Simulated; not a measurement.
# Ag2Cd4Au2, r2SCAN: a self-consistent calculation at fixed positions

Program: an electronic-structure code (development build), plane waves with its own PAW datasets. The cell is strained, with displaced atoms. It was generated, and needn't be a real material.

## Input

Lengths are in Å, energies in eV and positions fractional. Keys for the starting density, mixing and convergence are left out.

```yaml
crystal:
  lattice:
    - [-3.290999, 0.005669, 3.491384]
    - [3.304748, -0.055783, 3.505134]
    - [-0.061452, 6.420138, -0.050114]
  atoms:
    - { symbol: Ag, position: [0.010049, 0.025873, 0.001481] }
    - { symbol: Ag, position: [0.48132, 0.471258, 0.50973] }
    - { symbol: Cd, position: [0.037076, 0.503013, 0.265604] }
    - { symbol: Cd, position: [0.48448, 0.021093, 0.73319] }
    - { symbol: Cd, position: [0.006011, 0.507455, 0.731172] }
    - { symbol: Cd, position: [0.488221, 0.020721, 0.235925] }
    - { symbol: Au, position: [0.010296, 0.998009, 0.477379] }
    - { symbol: Au, position: [0.491609, 0.502728, 0.004549] }
kpoints:
  mp_grid: { grid: [4, 4, 3], shift: [0.0, 0.0, 0.0] }
magnetization:
  spin_polarized: false
scf:
  occupations: { method: fermi_dirac }
  lower_state_search: "off"
hamiltonian:
  pseudopotentials: { kind: paw }
  xc: r2scan
basis:
  ecutwfc: 500
```

## Result

- Free energy: -74608.3087 eV per cell, -9326.0386 eV per atom (its zero depends on the PAW datasets)
- Energy extrapolated to zero smearing: -74608.2731 eV per cell
- Valence electrons: 156
- k-points at the start of the run: 26
- Spin: not polarised

Electrons near each atom are the smooth valence density's integral over a sphere (radii in Å: Ag 1.40, Cd 1.40, Au 1.40). The spheres may overlap, only waves up to 11 Å⁻¹ are summed, and the values aren't ionic charges.

| Atom | Electrons |
|---|---|
| Ag 1 | 18.08 |
| Ag 2 | 18.19 |
| Cd 3 | 18.87 |
| Cd 4 | 18.81 |
| Cd 5 | 18.80 |
| Cd 6 | 18.84 |
| Au 7 | 17.94 |
| Au 8 | 17.88 |

Long-wave Fourier components of the smooth valence density, as its integral over the cell times exp(-iG·r), in electrons:

| h k l | d, Å | Re | Im |
|---|---|---|---|
| 0 0 1 | 6.419 | -4.00 | -2.07 |
| 0 1 0 | 4.808 | -0.22 | -8.31 |
| 1 0 0 | 4.790 | -0.28 | -12.1 |
| 0 1 -1 | 3.893 | 4.19 | 2.86 |
| 1 0 1 | 3.845 | -4.47 | -0.76 |
| 1 0 -1 | 3.832 | 0.88 | 3.61 |
| 0 1 1 | 3.805 | 3.75 | -2.33 |
| 1 1 0 | 3.498 | -5.09 | 7.05 |
| 1 -1 0 | 3.297 | -3.95 | -2.87 |
| 0 0 2 | 3.209 | -4.29 | -5.09 |
| 1 1 -1 | 3.091 | 1.35 | -4.36 |
| 1 1 1 | 3.052 | 5.72 | -7.80 |
| 1 -1 1 | 2.956 | 6.41 | 2.06 |
| 1 -1 -1 | 2.911 | -0.04 | 4.99 |

This state isn't known to be the ground state.
